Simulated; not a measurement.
# Bi2As2O8, a composed functional: a self-consistent calculation at fixed positions

Program: an electronic-structure code (development build), plane waves with its own PAW datasets. The cell is a known structure type with other elements put in, at an estimated volume. It was generated, and needn't be a real material.

## Input

Lengths are in Å, energies in eV and positions fractional. Keys for the starting density, mixing and convergence are left out.

```yaml
crystal:
  lattice:
    - [0.0, 4.758805, 0.0]
    - [5.318148, 0.0, 0.0]
    - [-1.547704, 2.379403, -5.65946]
  atoms:
    - { symbol: Bi, position: [0.7625, 0.75, 0.5] }
    - { symbol: Bi, position: [0.2375, 0.25, 0.5] }
    - { symbol: As, position: [0.0, 0.0, 0.0] }
    - { symbol: As, position: [0.5, 0.5, 0.0] }
    - { symbol: O, position: [0.996, 0.966, 0.69] }
    - { symbol: O, position: [0.186, 0.534, 0.31] }
    - { symbol: O, position: [0.004, 0.034, 0.31] }
    - { symbol: O, position: [0.814, 0.466, 0.69] }
    - { symbol: O, position: [0.354, 0.178, 0.876] }
    - { symbol: O, position: [0.73, 0.322, 0.124] }
    - { symbol: O, position: [0.646, 0.822, 0.124] }
    - { symbol: O, position: [0.27, 0.678, 0.876] }
kpoints:
  mp_grid: { grid: [4, 4, 3], shift: [0.5, 0.0, 0.0] }
magnetization:
  spin_polarized: false
scf:
  occupations: { method: fermi_dirac, width: 0.0224 }
  lower_state_search: "off"
hamiltonian:
  pseudopotentials: { kind: paw }
  xc:
    exchange: { pbe: { weight: 1.0, kappa: 0.856, mu: 0.2442 } }
    correlation: pbesol
basis:
  ecutwfc: 420
```

## Result

- Free energy: -39224.7261 eV per cell, -3268.7272 eV per atom (its zero depends on the PAW datasets)
- Energy extrapolated to zero smearing: -39224.7261 eV per cell
- Valence electrons: 108
- k-points at the start of the run: 24
- Spin: not polarised

Electrons near each atom are the smooth valence density's integral over a sphere (radii in Å: Bi 1.40, As 1.40, O 0.95). The spheres may overlap, only waves up to 11 Å⁻¹ are summed, and the values aren't ionic charges.

| Atom | Electrons |
|---|---|
| Bi 1 | 12.92 |
| Bi 2 | 12.92 |
| As 3 | 14.97 |
| As 4 | 14.97 |
| O 5 | 5.77 |
| O 6 | 5.77 |
| O 7 | 5.77 |
| O 8 | 5.77 |
| O 9 | 5.67 |
| O 10 | 5.67 |
| O 11 | 5.67 |
| O 12 | 5.67 |

Long-wave Fourier components of the smooth valence density, as the integral over the cell of the density times exp(-iG·r), in electrons:

| h k l | d, Å | Re | Im |
|---|---|---|---|
| 0 0 1 | 5.660 | 9.37 | 0.00 |
| 1 0 0 | 4.387 | 8.49 | 0.00 |
| 1 0 1 | 4.387 | -8.49 | 0.00 |
| 1 1 0 | 3.516 | 10.6 | 0.00 |
| 1 -1 1 | 3.516 | 10.6 | 0.00 |
| 1 1 1 | 3.177 | 36.7 | 0.00 |
| 1 -1 0 | 3.177 | 36.7 | 0.00 |
| 1 0 -1 | 2.957 | -13.5 | 0.00 |
| 1 0 2 | 2.957 | 13.5 | 0.00 |
| 0 0 2 | 2.830 | 21.2 | 0.00 |
| 1 1 -1 | 2.827 | 27.8 | 0.00 |
| 1 -1 2 | 2.827 | 27.8 | 0.00 |
| 0 2 -1 | 2.609 | 16.1 | 0.00 |
| 0 2 0 | 2.565 | 9.12 | 0.00 |

This state isn't known to be the ground state.
